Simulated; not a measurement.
# V2P2Na2O10, PBE: a self-consistent calculation at fixed positions

Program: an electronic-structure code (development build), plane waves with its own PAW datasets. The cell is disordered. It was generated, and needn't be a real material.

## Input

Lengths are in Å, energies in eV and positions fractional. Keys for the starting density, mixing and convergence are left out.

```yaml
crystal:
  lattice:
    - [7.885687, -1.942413, -0.670428]
    - [-1.036186, 7.184768, 0.217476]
    - [-0.009379, 0.70531, 7.302622]
  atoms:
    - { symbol: V, position: [0.561958, 0.025284, 0.139335] }
    - { symbol: V, position: [0.71303, 0.191467, 0.611849] }
    - { symbol: P, position: [0.282263, 0.139553, 0.515655] }
    - { symbol: P, position: [0.935722, 0.438061, 0.239998] }
    - { symbol: Na, position: [0.266058, 0.334616, 0.05824] }
    - { symbol: Na, position: [0.665957, 0.653947, 0.758697] }
    - { symbol: O, position: [0.085925, 0.565576, 0.582817] }
    - { symbol: O, position: [0.921963, 0.984067, 0.193708] }
    - { symbol: O, position: [0.310577, 0.520658, 0.434101] }
    - { symbol: O, position: [0.279218, 0.77139, 0.87113] }
    - { symbol: O, position: [0.659433, 0.53261, 0.355301] }
    - { symbol: O, position: [0.376793, 0.819931, 0.56972] }
    - { symbol: O, position: [0.017099, 0.037747, 0.776036] }
    - { symbol: O, position: [0.035975, 0.782996, 0.014337] }
    - { symbol: O, position: [0.104946, 0.813243, 0.33472] }
    - { symbol: O, position: [0.966071, 0.482299, 0.874754] }
kpoints:
  mp_grid: { grid: [3, 3, 3], shift: [0.5, 0.5, 0.5] }
magnetization:
  spin_polarized: false
scf:
  occupations: { method: fermi_dirac }
  lower_state_search: "off"
hamiltonian:
  pseudopotentials: { kind: paw }
  xc: pbe
basis:
  ecutwfc: 420
```

## Result

- Free energy: -15928.7738 eV per cell, -995.5484 eV per atom (its zero depends on the PAW datasets)
- Energy extrapolated to zero smearing: -15928.1652 eV per cell
- Valence electrons: 114
- k-points at the start of the run: 14
- Spin: not polarised

Electrons near each atom are the smooth valence density's integral over a sphere (radii in Å: V 1.40, P 1.39, Na 1.40, O 0.95). The spheres may overlap, only waves up to 11 Å⁻¹ are summed, and the values aren't ionic charges.

| Atom | Electrons |
|---|---|
| V 1 | 11.25 |
| V 2 | 11.23 |
| P 3 | 3.50 |
| P 4 | 3.49 |
| Na 5 | 8.05 |
| Na 6 | 8.04 |
| O 7 | 5.08 |
| O 8 | 5.15 |
| O 9 | 5.15 |
| O 10 | 5.13 |
| O 11 | 5.19 |
| O 12 | 5.14 |
| O 13 | 5.17 |
| O 14 | 5.07 |
| O 15 | 5.10 |
| O 16 | 5.16 |

Long-wave Fourier components of the smooth valence density, as its integral over the cell times exp(-iG·r), in electrons:

| h k l | d, Å | Re | Im |
|---|---|---|---|
| 1 0 0 | 7.534 | 5.81 | -2.29 |
| 0 0 1 | 7.264 | -2.48 | 1.68 |
| 0 1 0 | 6.700 | 1.24 | 7.16 |
| 1 -1 0 | 6.285 | -15.6 | -0.51 |
| 1 0 -1 | 5.405 | 11.2 | -5.67 |
| 0 1 1 | 5.169 | 4.04 | -3.90 |
| 1 -1 -1 | 5.122 | 10.0 | 3.97 |
| 1 0 1 | 5.069 | 4.10 | 0.10 |
| 0 1 -1 | 4.712 | 11.1 | 6.51 |
| 1 -1 1 | 4.454 | 4.57 | -5.62 |
| 1 1 0 | 4.284 | 5.25 | 9.05 |
| 2 -1 0 | 3.966 | 9.18 | -10.9 |
| 2 0 0 | 3.767 | -2.99 | -13.3 |
| 1 1 1 | 3.728 | -1.00 | 10.1 |

This state isn't known to be the ground state.
